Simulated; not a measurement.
# S8Na4As4, a composed functional: a self-consistent calculation at fixed positions

Program: an electronic-structure code (development build), plane waves with its own PAW datasets. The cell is a known structure type with other elements put in, at an estimated volume, with no exact symmetry. It was generated, and needn't be a real material.

## Input

Lengths are in Å, energies in eV and positions fractional. Keys for the starting density, mixing and convergence are left out.

```yaml
crystal:
  lattice:
    - [4.43406248, -0.1720102, 4.41843526]
    - [-0.02949246, 11.40804393, -0.43965954]
    - [-3.77473474, -0.15144556, 4.20951071]
  atoms:
    - { symbol: S, position: [0.591153, 0.131692, 0.240833] }
    - { symbol: S, position: [0.404491, 0.621016, 0.269014] }
    - { symbol: S, position: [0.408955, 0.876018, 0.772364] }
    - { symbol: S, position: [0.601456, 0.382762, 0.728611] }
    - { symbol: Na, position: [0.514061, 0.120917, 0.732121] }
    - { symbol: Na, position: [0.493086, 0.622509, 0.776545] }
    - { symbol: Na, position: [0.48841, 0.870857, 0.277678] }
    - { symbol: Na, position: [0.504756, 0.37781, 0.225651] }
    - { symbol: S, position: [0.027475, 0.157394, 0.618383] }
    - { symbol: S, position: [0.985862, 0.662104, 0.867537] }
    - { symbol: S, position: [0.976078, 0.84089, 0.349483] }
    - { symbol: S, position: [0.019064, 0.340814, 0.14082] }
    - { symbol: As, position: [0.960114, 0.144991, 0.219946] }
    - { symbol: As, position: [0.046432, 0.637655, 0.281867] }
    - { symbol: As, position: [0.03943, 0.859106, 0.784427] }
    - { symbol: As, position: [0.972071, 0.362797, 0.727235] }
kpoints:
  mp_grid: { grid: [3, 2, 3], shift: [0.5, 0.0, 0.5] }
magnetization:
  spin_polarized: false
scf:
  occupations: { method: fermi_dirac, width: 0.0949 }
  lower_state_search: "off"
hamiltonian:
  pseudopotentials: { kind: paw }
  xc: { exchange: { rpw86: 0.43, slater: 0.57 }, correlation: pbe }
basis:
  ecutwfc: 420
```

## Result

- Free energy: -32146.3715 eV per cell, -2009.1482 eV per atom (its zero depends on the PAW datasets)
- Energy extrapolated to zero smearing: -32146.3705 eV per cell
- Valence electrons: 144
- k-points at the start of the run: 10
- Spin: not polarised

Electrons near each atom are the smooth valence density's integral over a sphere (radii in Å: S 1.32, Na 1.40, As 1.40). The spheres may overlap, only waves up to 11 Å⁻¹ are summed, and the values aren't ionic charges.

| Atom | Electrons |
|---|---|
| S 1 | 5.24 |
| S 2 | 5.27 |
| S 3 | 5.24 |
| S 4 | 5.21 |
| Na 5 | 8.23 |
| Na 6 | 8.24 |
| Na 7 | 8.23 |
| Na 8 | 8.24 |
| S 9 | 5.23 |
| S 10 | 5.24 |
| S 11 | 5.17 |
| S 12 | 5.26 |
| As 13 | 14.01 |
| As 14 | 13.90 |
| As 15 | 13.87 |
| As 16 | 13.82 |

Long-wave Fourier components of the smooth valence density, as the integral over the cell of the density times exp(-iG·r), in electrons:

| h k l | d, Å | Re | Im |
|---|---|---|---|
| 0 1 0 | 11.384 | -1.25 | 0.12 |
| 1 0 0 | 6.244 | 22.0 | -1.54 |
| 0 2 0 | 5.692 | -17.0 | 0.19 |
| 0 0 1 | 5.641 | 0.73 | -0.76 |
| 1 -1 0 | 5.603 | -16.7 | 1.46 |
| 1 1 0 | 5.355 | 15.9 | 0.24 |
| 0 1 -1 | 5.160 | -1.46 | 0.07 |
| 0 1 1 | 4.955 | -2.95 | 0.72 |
| 1 -2 0 | 4.324 | -16.4 | -0.46 |
| 1 0 1 | 4.295 | 0.32 | -0.06 |
| 1 -1 1 | 4.123 | 15.1 | -0.52 |
| 0 2 -1 | 4.112 | 20.4 | -1.02 |
| 1 2 0 | 4.098 | -15.3 | 0.64 |
| 1 0 -1 | 4.085 | 0.89 | 0.37 |

This state isn't known to be the ground state.
